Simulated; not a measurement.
# LuC2, PBE: a self-consistent calculation at fixed positions

Program: an electronic-structure code (development build), plane waves with its own PAW datasets. The cell is a slab in vacuum. It was generated, and needn't be a real material.

## Input

Lengths are in Å, energies in eV and positions fractional. Keys for the starting density, mixing and convergence are left out.

```yaml
crystal:
  lattice:
    - [3.623971, 0.0, 0.0]
    - [-0.02968, 3.537972, 0.0]
    - [0.0, 0.0, 18.30290855]
  atoms:
    - { symbol: Lu, position: [0.609629, 0.377956, 0.53559294] }
    - { symbol: C, position: [0.112217, 0.412556, 0.46914186] }
    - { symbol: C, position: [0.612452, 0.889773, 0.46440706] }
kpoints:
  mp_grid: { grid: [5, 5, 1], shift: [0.5, 0.0, 0.0] }
magnetization:
  spin_polarized: false
scf:
  occupations: { method: gaussian, width: 0.0432 }
  lower_state_search: "off"
hamiltonian:
  pseudopotentials: { kind: paw }
  xc: pbe
efield:
  axis: 3
  dipole_correction: true
  amplitude: 0.277
basis:
  ecutwfc: 420
```

## Result

- Free energy: -15226.1497 eV per cell, -5075.3832 eV per atom (its zero depends on the PAW datasets)
- Energy extrapolated to zero smearing: -15226.1461 eV per cell
- Valence electrons: 33
- k-points at the start of the run: 13
- Spin: not polarised

Electrons near each atom are the smooth valence density's integral over a sphere (radii in Å: Lu 1.40, C 1.06). The spheres may overlap, only waves up to 11 Å⁻¹ are summed, and the values aren't ionic charges.

| Atom | Electrons |
|---|---|
| Lu 1 | 23.40 |
| C 2 | 3.32 |
| C 3 | 3.30 |

Long-wave Fourier components of the smooth valence density, as its integral over the cell times exp(-iG·r), in electrons:

| h k l | d, Å | Re | Im |
|---|---|---|---|
| 0 0 1 | 18.303 | -31.8 | 3.73 |
| 0 0 2 | 9.152 | 28.3 | -7.05 |
| 0 0 3 | 6.101 | -23.3 | 9.72 |
| 0 0 4 | 4.576 | 17.4 | -11.6 |
| 0 0 5 | 3.661 | -11.4 | 12.7 |
| 1 0 0 | 3.624 | -14.6 | 12.0 |
| 1 0 1 | 3.555 | 11.6 | -14.8 |
| 1 0 -1 | 3.555 | 16.7 | -8.53 |
| 0 1 0 | 3.538 | -13.7 | -12.7 |
| 0 1 1 | 3.474 | 16.2 | 9.36 |
| 0 1 -1 | 3.474 | 10.4 | 15.3 |
| 1 0 2 | 3.369 | -7.85 | 16.4 |
| 1 0 -2 | 3.369 | -17.6 | 4.54 |
| 0 1 2 | 3.300 | -17.6 | -5.53 |

This state isn't known to be the ground state.
